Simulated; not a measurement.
# O8Mn2Cr4, r2SCAN: a self-consistent calculation at fixed positions

Program: an electronic-structure code (development build), plane waves with its own PAW datasets. The cell is a known structure type with other elements put in, then strained and with its atoms displaced. It was generated, and needn't be a real material.

## Input

Lengths are in Å, energies in eV and positions fractional. Keys for the starting density, mixing and convergence are left out.

```yaml
crystal:
  lattice:
    - [-2.953395, 2.986425, 3.818545]
    - [2.948605, -2.999054, 3.824631]
    - [2.93704, 2.982699, -3.828349]
  atoms:
    - { symbol: O, position: [0.162201, 0.401468, 0.316946] }
    - { symbol: O, position: [0.597602, 0.906538, 0.73488] }
    - { symbol: O, position: [0.074956, 0.842652, 0.696831] }
    - { symbol: O, position: [0.16415, 0.854289, 0.259319] }
    - { symbol: O, position: [0.593447, 0.426244, 0.747434] }
    - { symbol: O, position: [0.147762, 0.405324, 0.8033] }
    - { symbol: O, position: [0.654478, 0.836398, 0.248502] }
    - { symbol: O, position: [0.58389, 0.337112, 0.19477] }
    - { symbol: Mn, position: [0.001123, 0.001781, 0.000394] }
    - { symbol: Mn, position: [0.753452, 0.252288, 0.50373] }
    - { symbol: Cr, position: [0.378138, 0.662234, 0.79163] }
    - { symbol: Cr, position: [0.327745, 0.120079, 0.720218] }
    - { symbol: Cr, position: [0.875986, 0.597819, 0.238142] }
    - { symbol: Cr, position: [0.384059, 0.610167, 0.253524] }
kpoints:
  mp_grid: { grid: [4, 4, 4], shift: [0.0, 0.0, 0.5] }
magnetization:
  spin_polarized: false
scf:
  occupations: { method: fermi_dirac }
  lower_state_search: "off"
hamiltonian:
  pseudopotentials: { kind: paw }
  xc: r2scan
basis:
  ecutwfc: 500
```

## Result

- Free energy: -25884.8447 eV per cell, -1848.9175 eV per atom (its zero depends on the PAW datasets)
- Energy extrapolated to zero smearing: -25884.5594 eV per cell
- Valence electrons: 134
- k-points at the start of the run: 32
- Spin: not polarised

Electrons near each atom are the smooth valence density's integral over a sphere (radii in Å: O 0.95, Mn 1.40, Cr 1.40). The spheres may overlap, only waves up to 11 Å⁻¹ are summed, and the values aren't ionic charges.

| Atom | Electrons |
|---|---|
| O 1 | 5.82 |
| O 2 | 5.76 |
| O 3 | 5.85 |
| O 4 | 5.80 |
| O 5 | 5.76 |
| O 6 | 5.87 |
| O 7 | 5.82 |
| O 8 | 5.81 |
| Mn 9 | 15.34 |
| Mn 10 | 15.13 |
| Cr 11 | 14.37 |
| Cr 12 | 14.17 |
| Cr 13 | 14.22 |
| Cr 14 | 14.57 |

Long-wave Fourier components of the smooth valence density, as the integral over the cell of the density times exp(-iG·r), in electrons:

| h k l | d, Å | Re | Im |
|---|---|---|---|
| 0 1 -1 | 4.712 | -5.29 | -5.91 |
| 1 0 0 | 4.697 | -4.28 | -7.96 |
| 1 0 -1 | 4.666 | -7.28 | 2.29 |
| 0 1 0 | 4.660 | -6.47 | 6.41 |
| 1 -1 0 | 4.202 | 2.00 | 0.54 |
| 0 0 1 | 4.179 | 0.20 | -0.11 |
| 1 1 -1 | 3.822 | -0.38 | -0.08 |
| 1 -1 1 | 2.985 | 19.0 | 3.42 |
| 1 -1 -1 | 2.943 | 19.7 | 1.86 |
| 0 2 -1 | 2.829 | 19.0 | -1.99 |
| 2 0 -1 | 2.825 | 18.9 | -0.24 |
| 1 1 -2 | 2.825 | 19.7 | 1.30 |
| 1 1 0 | 2.816 | 19.6 | -0.66 |
| 1 -2 1 | 2.521 | 16.0 | 20.0 |

This state isn't known to be the ground state. Spin polarisation was switched off, and a magnetic state may lie much lower.
